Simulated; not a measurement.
# VAs, ωPBEh: a self-consistent calculation at fixed positions

Program: an electronic-structure code (development build), plane waves with its own PAW datasets. The cell is a known structure type with other elements put in, at an estimated volume. It was generated, and needn't be a real material.

## Input

Lengths are in Å, energies in eV and positions fractional. Keys for the starting density, mixing and convergence are left out.

```yaml
crystal:
  lattice:
    - [0.0, 2.70670732, 2.70670732]
    - [2.70670732, 0.0, 2.70670732]
    - [2.70670732, 2.70670732, 0.0]
  atoms:
    - { symbol: V, position: [0.0, 0.0, 0.0], spin: 2.0 }
    - { symbol: As, position: [0.25, 0.25, 0.25], spin: 0.0 }
kpoints:
  mp_grid: { grid: [4, 4, 4], shift: [0, 0, 0] }
magnetization:
  spin_polarized: true
scf:
  occupations: { method: fermi_dirac }
hamiltonian:
  pseudopotentials: { kind: paw }
  xc: wpbeh
basis:
  ecutwfc: 420
```

## Result

The hybrid ran on the mesh above. Its free energy and density were then corrected to a 6×6×6 mesh, by adding the change that a PBE run showed between the two meshes.

- Free energy: -7769.0145 eV per cell, -3884.5072 eV per atom (its zero depends on the PAW datasets)
- Valence electrons: 28
- k-points at the start of the run: 8
- Spin: collinear
- Total spin moment of the cell: about 2.0 μB

Electrons near each atom are the smooth valence density's integral over a sphere (radii in Å: V 1.40, As 1.40). The spheres may overlap, only waves up to 11 Å⁻¹ are summed, and the values aren't ionic charges. The spin moments are the program's own, from other spheres that don't overlap.

| Atom | Electrons | Spin moment, μB |
|---|---|---|
| V 1 | 12.38 | 1.83 |
| As 2 | 14.63 | -0.14 |

Long-wave Fourier components of the smooth valence density, as its integral over the cell times exp(-iG·r), in electrons:

| h k l | d, Å | Re | Im |
|---|---|---|---|
| 0 0 1 | 3.125 | 8.54 | -10.4 |
| 0 1 0 | 3.125 | 8.54 | -10.4 |
| 1 0 0 | 3.125 | 8.54 | -10.4 |
| 1 1 1 | 3.125 | 8.54 | 10.4 |
| 0 1 1 | 2.707 | -1.67 | 0.00 |
| 1 0 1 | 2.707 | -1.67 | 0.00 |
| 1 1 0 | 2.707 | -1.67 | 0.00 |
| 0 1 -1 | 1.914 | 12.3 | 0.00 |
| 1 0 -1 | 1.914 | 12.3 | 0.00 |
| 1 1 2 | 1.914 | 12.3 | 0.00 |
| 1 2 1 | 1.914 | 12.3 | 0.00 |
| 1 -1 0 | 1.914 | 12.3 | 0.00 |
| 2 1 1 | 1.914 | 12.3 | 0.00 |
| 0 1 2 | 1.632 | 4.34 | 5.58 |

This state isn't known to be the ground state.
